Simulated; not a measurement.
# Zn6Cr2Ge3, a composed functional: a self-consistent calculation at fixed positions

Program: an electronic-structure code (development build), plane waves with its own PAW datasets. The cell is a known structure type with other elements put in, then strained and with its atoms displaced. It was generated, and needn't be a real material.

## Input

Lengths are in Å, energies in eV and positions fractional. Keys for the starting density, mixing and convergence are left out.

```yaml
crystal:
  lattice:
    - [7.068121, -0.3025, 0.074426]
    - [-3.796033, 6.222822, 0.113325]
    - [0.039774, 0.092894, 3.865564]
  atoms:
    - { symbol: Zn, position: [0.1974, 0.972336, 0.023212] }
    - { symbol: Zn, position: [0.840511, 0.841087, 0.974325] }
    - { symbol: Zn, position: [0.98981, 0.183474, 0.008315] }
    - { symbol: Cr, position: [0.359268, 0.668059, 0.029041] }
    - { symbol: Cr, position: [0.700522, 0.350132, 0.998024] }
    - { symbol: Ge, position: [0.395194, 0.00315, 0.519826] }
    - { symbol: Ge, position: [0.631248, 0.624502, 0.508666] }
    - { symbol: Ge, position: [0.009226, 0.401829, 0.476454] }
    - { symbol: Zn, position: [0.724674, 0.99644, 0.491395] }
    - { symbol: Zn, position: [0.301121, 0.283601, 0.495392] }
    - { symbol: Zn, position: [0.962649, 0.669723, 0.498955] }
kpoints:
  mp_grid: { grid: [3, 3, 5], shift: [0.0, 0.5, 0.5] }
magnetization:
  spin_polarized: false
scf:
  occupations: { method: fermi_dirac }
  lower_state_search: "off"
hamiltonian:
  pseudopotentials: { kind: paw }
  xc: { exchange: r2scan, correlation: pbe }
basis:
  ecutwfc: 500
```

## Result

- Free energy: -39613.3870 eV per cell, -3601.2170 eV per atom (its zero depends on the PAW datasets)
- Energy extrapolated to zero smearing: -39613.2124 eV per cell
- Valence electrons: 142
- k-points at the start of the run: 23
- Spin: not polarised

Electrons near each atom are the smooth valence density's integral over a sphere (radii in Å: Zn 1.40, Cr 1.40, Ge 1.40). The spheres may overlap, only waves up to 11 Å⁻¹ are summed, and the values aren't ionic charges.

| Atom | Electrons |
|---|---|
| Zn 1 | 11.83 |
| Zn 2 | 12.11 |
| Zn 3 | 11.88 |
| Cr 4 | 12.87 |
| Cr 5 | 12.94 |
| Ge 6 | 13.31 |
| Ge 7 | 13.51 |
| Ge 8 | 13.41 |
| Zn 9 | 11.65 |
| Zn 10 | 11.44 |
| Zn 11 | 11.90 |

Long-wave Fourier components of the smooth valence density, as its integral over the cell times exp(-iG·r), in electrons:

| h k l | d, Å | Re | Im |
|---|---|---|---|
| 1 -1 0 | 6.332 | 3.76 | -0.41 |
| 0 1 0 | 6.049 | 4.14 | 2.33 |
| 1 0 0 | 5.872 | 7.84 | 5.53 |
| 0 0 1 | 3.861 | -11.5 | -2.73 |
| 1 -2 0 | 3.639 | -2.72 | -11.6 |
| 2 -1 0 | 3.523 | -6.18 | 11.0 |
| 1 1 0 | 3.376 | -8.59 | -14.5 |
| 0 1 1 | 3.331 | 7.95 | 2.65 |
| 1 -1 -1 | 3.304 | 1.09 | -0.23 |
| 1 0 1 | 3.294 | 4.30 | -3.35 |
| 1 -1 1 | 3.290 | 7.37 | 4.24 |
| 0 1 -1 | 3.183 | 10.1 | -1.05 |
| 2 -2 0 | 3.166 | -9.29 | 5.16 |
| 1 0 -1 | 3.163 | 10.9 | 0.22 |

This state isn't known to be the ground state.
